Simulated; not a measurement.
# Ge2N6Tb4, a composed functional: a self-consistent calculation at fixed positions

Program: an electronic-structure code (development build), plane waves with its own PAW datasets. The cell is a slab in vacuum. It was generated, and needn't be a real material.

## Input

Lengths are in Å, energies in eV and positions fractional. Keys for the starting density, mixing and convergence are left out.

```yaml
crystal:
  lattice:
    - [6.732488, 0.0, 0.0]
    - [3.050837, 7.906573, 0.0]
    - [0.0, 0.0, 20.56338572]
  atoms:
    - { symbol: Ge, position: [0.194288, 0.975714, 0.58664395] }
    - { symbol: Ge, position: [0.169505, 0.371622, 0.55881268] }
    - { symbol: "N", position: [0.134824, 0.182409, 0.53064437] }
    - { symbol: "N", position: [0.108767, 0.564405, 0.48673365] }
    - { symbol: Tb, position: [0.342392, 0.06879, 0.41335606] }
    - { symbol: Tb, position: [0.775248, 0.849544, 0.53931181] }
    - { symbol: Tb, position: [0.727556, 0.262898, 0.48436863] }
    - { symbol: Tb, position: [0.403662, 0.668611, 0.46152468] }
    - { symbol: "N", position: [0.472208, 0.777349, 0.5438967] }
    - { symbol: "N", position: [0.742115, 0.997679, 0.43238693] }
    - { symbol: "N", position: [0.672352, 0.447873, 0.41432549] }
    - { symbol: "N", position: [0.518153, 0.370301, 0.58468854] }
kpoints:
  mp_grid: { grid: [3, 3, 1], shift: [0.5, 0.0, 0.0] }
magnetization:
  spin_polarized: false
scf:
  occupations: { method: gaussian, width: 0.0528 }
  lower_state_search: "off"
hamiltonian:
  pseudopotentials: { kind: paw }
  xc: { exchange: { rpw86: 0.12, slater: 0.88 }, correlation: pbe }
efield:
  axis: 3
  dipole_correction: true
basis:
  ecutwfc: 420
```

## Result

- Free energy: -49384.4729 eV per cell, -4115.3727 eV per atom (its zero depends on the PAW datasets)
- Energy extrapolated to zero smearing: -49384.2973 eV per cell
- Valence electrons: 134
- k-points at the start of the run: 5
- Spin: not polarised

Electrons near each atom are the smooth valence density's integral over a sphere (radii in Å: Ge 1.40, N 1.02, Tb 1.40). The spheres may overlap, only waves up to 11 Å⁻¹ are summed, and the values aren't ionic charges.

| Atom | Electrons |
|---|---|
| Ge 1 | 12.71 |
| Ge 2 | 13.07 |
| N 3 | 4.78 |
| N 4 | 4.39 |
| Tb 5 | 16.76 |
| Tb 6 | 16.77 |
| Tb 7 | 17.01 |
| Tb 8 | 17.07 |
| N 9 | 4.67 |
| N 10 | 4.42 |
| N 11 | 4.56 |
| N 12 | 4.26 |

Long-wave Fourier components of the smooth valence density, as its integral over the cell times exp(-iG·r), in electrons:

| h k l | d, Å | Re | Im |
|---|---|---|---|
| 0 0 1 | 20.563 | -123 | 0.61 |
| 0 0 2 | 10.282 | 95.4 | -1.50 |
| 0 1 0 | 7.907 | 14.7 | -5.51 |
| 0 1 1 | 7.380 | -13.8 | 3.93 |
| 0 1 -1 | 7.380 | -9.76 | 4.59 |
| 0 0 3 | 6.854 | -58.0 | 2.75 |
| 1 0 0 | 6.281 | -17.0 | -10.7 |
| 0 1 2 | 6.268 | 7.38 | -1.03 |
| 0 1 -2 | 6.268 | 0.82 | -1.10 |
| 1 1 0 | 6.103 | 2.54 | -11.1 |
| 1 0 1 | 6.007 | 18.4 | 18.4 |
| 1 0 -1 | 6.007 | 11.8 | -3.03 |
| 1 1 1 | 5.851 | -6.17 | 6.91 |
| 1 1 -1 | 5.851 | -0.28 | 10.7 |

This state isn't known to be the ground state.
